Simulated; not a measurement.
# Pd2Au2, LDA: a self-consistent calculation at fixed positions

Program: an electronic-structure code (development build), plane waves with its own PAW datasets. The cell is a known structure type with other elements put in, at an estimated volume. It was generated, and needn't be a real material.

## Input

Lengths are in Å, energies in eV and positions fractional. Keys for the starting density, mixing and convergence are left out.

```yaml
crystal:
  lattice:
    - [3.52550765, 0.0, 0.0]
    - [-1.76275433, 3.05318118, 0.0]
    - [-1.76275433, 1.01772706, 5.92477466]
  atoms:
    - { symbol: Pd, position: [0.37, 0.63, 0.11] }
    - { symbol: Pd, position: [0.63, 0.37, 0.89] }
    - { symbol: Au, position: [0.098, 0.902, 0.294] }
    - { symbol: Au, position: [0.902, 0.098, 0.706] }
kpoints:
  mp_grid: { grid: [6, 6, 3], shift: [0.0, 0.0, 0.0] }
magnetization:
  spin_polarized: false
scf:
  occupations: { method: fermi_dirac }
  lower_state_search: "off"
hamiltonian:
  pseudopotentials: { kind: paw }
  xc: lda
basis:
  ecutwfc: 420
```

## Result

- Free energy: -39413.7004 eV per cell, -9853.4251 eV per atom (its zero depends on the PAW datasets)
- Energy extrapolated to zero smearing: -39413.6561 eV per cell
- Valence electrons: 74
- k-points at the start of the run: 34
- Spin: not polarised

Electrons near each atom are the smooth valence density's integral over a sphere (radii in Å: Pd 1.40, Au 1.40). The spheres may overlap, only waves up to 11 Å⁻¹ are summed, and the values aren't ionic charges.

| Atom | Electrons |
|---|---|
| Pd 1 | 18.27 |
| Pd 2 | 18.27 |
| Au 3 | 18.29 |
| Au 4 | 18.29 |

Long-wave Fourier components of the smooth valence density, as its integral over the cell times exp(-iG·r), in electrons:

| h k l | d, Å | Re | Im |
|---|---|---|---|
| 0 0 1 | 5.925 | 15.5 | 0.00 |
| 1 0 0 | 3.009 | 3.18 | 0.00 |
| 1 -1 -1 | 3.009 | 3.17 | 0.00 |
| 0 1 0 | 3.009 | 3.18 | 0.00 |
| 0 0 2 | 2.962 | -15.4 | 0.00 |
| 1 0 -1 | 2.888 | 6.14 | 0.00 |
| 1 -1 0 | 2.888 | 6.14 | 0.00 |
| 0 1 1 | 2.888 | 6.14 | 0.00 |
| 0 1 -1 | 2.516 | -34.8 | 0.00 |
| 1 0 1 | 2.516 | -34.8 | 0.00 |
| 1 -1 -2 | 2.516 | -34.8 | 0.00 |
| 1 0 -2 | 2.316 | -6.99 | 0.00 |
| 1 -1 1 | 2.316 | -6.99 | 0.00 |
| 0 1 2 | 2.316 | -6.99 | 0.00 |

This state isn't known to be the ground state.
